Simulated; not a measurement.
# F6MnK2, r2SCAN +U: a self-consistent calculation at fixed positions

Program: an electronic-structure code (development build), plane waves with its own PAW datasets. The cell is a known structure type with other elements put in, at an estimated volume. It was generated, and needn't be a real material.

## Input

Lengths are in Å, energies in eV and positions fractional. Keys for the starting density, mixing and convergence are left out.

```yaml
crystal:
  lattice:
    - [5.783217, 0.0, 0.0]
    - [-2.891609, 5.008418, 0.0]
    - [0.0, 0.0, 4.711577]
  atoms:
    - { symbol: F, position: [0.156, 0.844, 0.244] }
    - { symbol: F, position: [0.156, 0.312, 0.244] }
    - { symbol: F, position: [0.688, 0.844, 0.244] }
    - { symbol: F, position: [0.844, 0.156, 0.756] }
    - { symbol: F, position: [0.312, 0.156, 0.756] }
    - { symbol: F, position: [0.844, 0.688, 0.756] }
    - { symbol: Mn, position: [0.0, 0.0, 0.0] }
    - { symbol: K, position: [0.3333, 0.6667, 0.7] }
    - { symbol: K, position: [0.6667, 0.3333, 0.3] }
kpoints:
  mp_grid: { grid: [4, 4, 4], shift: [0.0, 0.0, 0.5] }
magnetization:
  spin_polarized: true
scf:
  occupations: { method: fermi_dirac }
hamiltonian:
  pseudopotentials: { kind: paw }
  xc: r2scan
  hubbard:
    projectors: all-electron-ortho-atomic
    sites: [{ species: Mn, l: d, u_eff: 6.84 }]
basis:
  ecutwfc: 500
```

## Result

- Free energy: -11852.2658 eV per cell, -1316.9184 eV per atom (its zero depends on the PAW datasets)
- Energy extrapolated to zero smearing: -11852.2657 eV per cell
- Valence electrons: 75
- k-points at the start of the run: 20
- Spin: collinear
- Total spin moment of the cell: about 3.0 μB

Electrons near each atom are the smooth valence density's integral over a sphere (radii in Å: F 0.96, Mn 1.40, K 1.40). The spheres may overlap, only waves up to 11 Å⁻¹ are summed, and the values aren't ionic charges. The spin moments are the program's own, from other spheres that don't overlap.

| Atom | Electrons | Spin moment, μB |
|---|---|---|
| F 1 | 6.68 | -0.12 |
| F 2 | 6.68 | -0.12 |
| F 3 | 6.68 | -0.12 |
| F 4 | 6.68 | -0.12 |
| F 5 | 6.68 | -0.12 |
| F 6 | 6.68 | -0.12 |
| Mn 7 | 14.85 | 3.29 |
| K 8 | 7.80 | 0.00 |
| K 9 | 7.80 | 0.00 |

Eigenvalues of the Hubbard occupation matrices (spin up; spin down):

- Mn 7 3d: 0.61 0.61 0.99 0.99 0.99; 0.05 0.05 0.06 0.16 0.16

Long-wave Fourier components of the smooth valence density, as the integral over the cell of the density times exp(-iG·r), in electrons:

| h k l | d, Å | Re | Im |
|---|---|---|---|
| 0 1 0 | 5.008 | 15.0 | 0.00 |
| 1 0 0 | 5.008 | 15.0 | 0.00 |
| 1 -1 0 | 5.008 | 15.0 | 0.00 |
| 0 0 1 | 4.712 | 9.45 | 0.00 |
| 1 0 1 | 3.432 | 13.4 | 0.00 |
| 1 0 -1 | 3.432 | 12.0 | 0.00 |
| 0 1 1 | 3.432 | 12.0 | 0.00 |
| 0 1 -1 | 3.432 | 13.4 | 0.00 |
| 1 -1 1 | 3.432 | 12.1 | 0.00 |
| 1 -1 -1 | 3.432 | 13.4 | 0.00 |
| 1 1 0 | 2.892 | 9.18 | 0.00 |
| 2 -1 0 | 2.892 | 9.18 | 0.00 |
| 1 -2 0 | 2.892 | 9.18 | 0.00 |
| 0 2 0 | 2.504 | -9.67 | 0.00 |

This state isn't known to be the ground state.
